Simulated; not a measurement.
# P12Tb4, a composed functional: a self-consistent calculation at fixed positions

Program: an electronic-structure code (development build), plane waves with its own PAW datasets. The cell is a known structure type with other elements put in, at an estimated volume. It was generated, and needn't be a real material.

## Input

Lengths are in Å, energies in eV and positions fractional. Keys for the starting density, mixing and convergence are left out.

```yaml
crystal:
  lattice:
    - [7.23895, 0.0, 0.0]
    - [0.0, 7.723548, 0.0]
    - [0.0, 0.0, 4.872648]
  atoms:
    - { symbol: P, position: [0.522, 0.25, 0.584] }
    - { symbol: P, position: [0.978, 0.75, 0.084] }
    - { symbol: P, position: [0.022, 0.25, 0.916] }
    - { symbol: P, position: [0.478, 0.75, 0.416] }
    - { symbol: Tb, position: [0.368, 0.25, 0.061] }
    - { symbol: Tb, position: [0.132, 0.75, 0.561] }
    - { symbol: Tb, position: [0.868, 0.25, 0.439] }
    - { symbol: Tb, position: [0.632, 0.75, 0.939] }
    - { symbol: P, position: [0.165, 0.066, 0.384] }
    - { symbol: P, position: [0.335, 0.934, 0.884] }
    - { symbol: P, position: [0.665, 0.434, 0.116] }
    - { symbol: P, position: [0.835, 0.566, 0.616] }
    - { symbol: P, position: [0.835, 0.934, 0.616] }
    - { symbol: P, position: [0.665, 0.066, 0.116] }
    - { symbol: P, position: [0.335, 0.566, 0.884] }
    - { symbol: P, position: [0.165, 0.434, 0.384] }
kpoints:
  mp_grid: { grid: [3, 3, 4], shift: [0.5, 0.5, 0.0] }
magnetization:
  spin_polarized: false
scf:
  occupations: { method: gaussian, width: 0.0984 }
  lower_state_search: "off"
hamiltonian:
  pseudopotentials: { kind: paw }
  xc: { exchange: { pbe: 0.81, slater: 0.19 }, correlation: pbe }
basis:
  ecutwfc: 420
```

## Result

- Free energy: -48503.2321 eV per cell, -3031.4520 eV per atom (its zero depends on the PAW datasets)
- Energy extrapolated to zero smearing: -48503.0023 eV per cell
- Valence electrons: 136
- k-points at the start of the run: 12
- Spin: not polarised

Electrons near each atom are the smooth valence density's integral over a sphere (radii in Å: P 1.39, Tb 1.40). The spheres may overlap, only waves up to 11 Å⁻¹ are summed, and the values aren't ionic charges.

| Atom | Electrons |
|---|---|
| P 1 | 4.38 |
| P 2 | 4.38 |
| P 3 | 4.38 |
| P 4 | 4.38 |
| Tb 5 | 17.55 |
| Tb 6 | 17.55 |
| Tb 7 | 17.55 |
| Tb 8 | 17.55 |
| P 9 | 4.45 |
| P 10 | 4.45 |
| P 11 | 4.45 |
| P 12 | 4.45 |
| P 13 | 4.45 |
| P 14 | 4.45 |
| P 15 | 4.45 |
| P 16 | 4.45 |

Long-wave Fourier components of the smooth valence density, as its integral over the cell times exp(-iG·r), in electrons:

| h k l | d, Å | Re | Im |
|---|---|---|---|
| 0 1 1 | 4.121 | -21.8 | 0.00 |
| 0 1 -1 | 4.121 | 21.8 | 0.00 |
| 1 0 1 | 4.042 | -34.4 | 0.00 |
| 1 0 -1 | 4.042 | -34.4 | 0.00 |
| 0 2 0 | 3.862 | -51.6 | 0.00 |
| 2 0 0 | 3.619 | -4.64 | 0.00 |
| 1 1 1 | 3.581 | -32.4 | 0.00 |
| 1 1 -1 | 3.581 | -32.4 | 0.00 |
| 1 -1 1 | 3.581 | 32.4 | 0.00 |
| 1 -1 -1 | 3.581 | 32.4 | 0.00 |
| 2 1 0 | 3.277 | 41.6 | 0.00 |
| 2 -1 0 | 3.277 | -41.6 | 0.00 |
| 2 0 1 | 2.906 | 10.3 | 0.00 |
| 2 0 -1 | 2.906 | -10.3 | 0.00 |

This state isn't known to be the ground state.
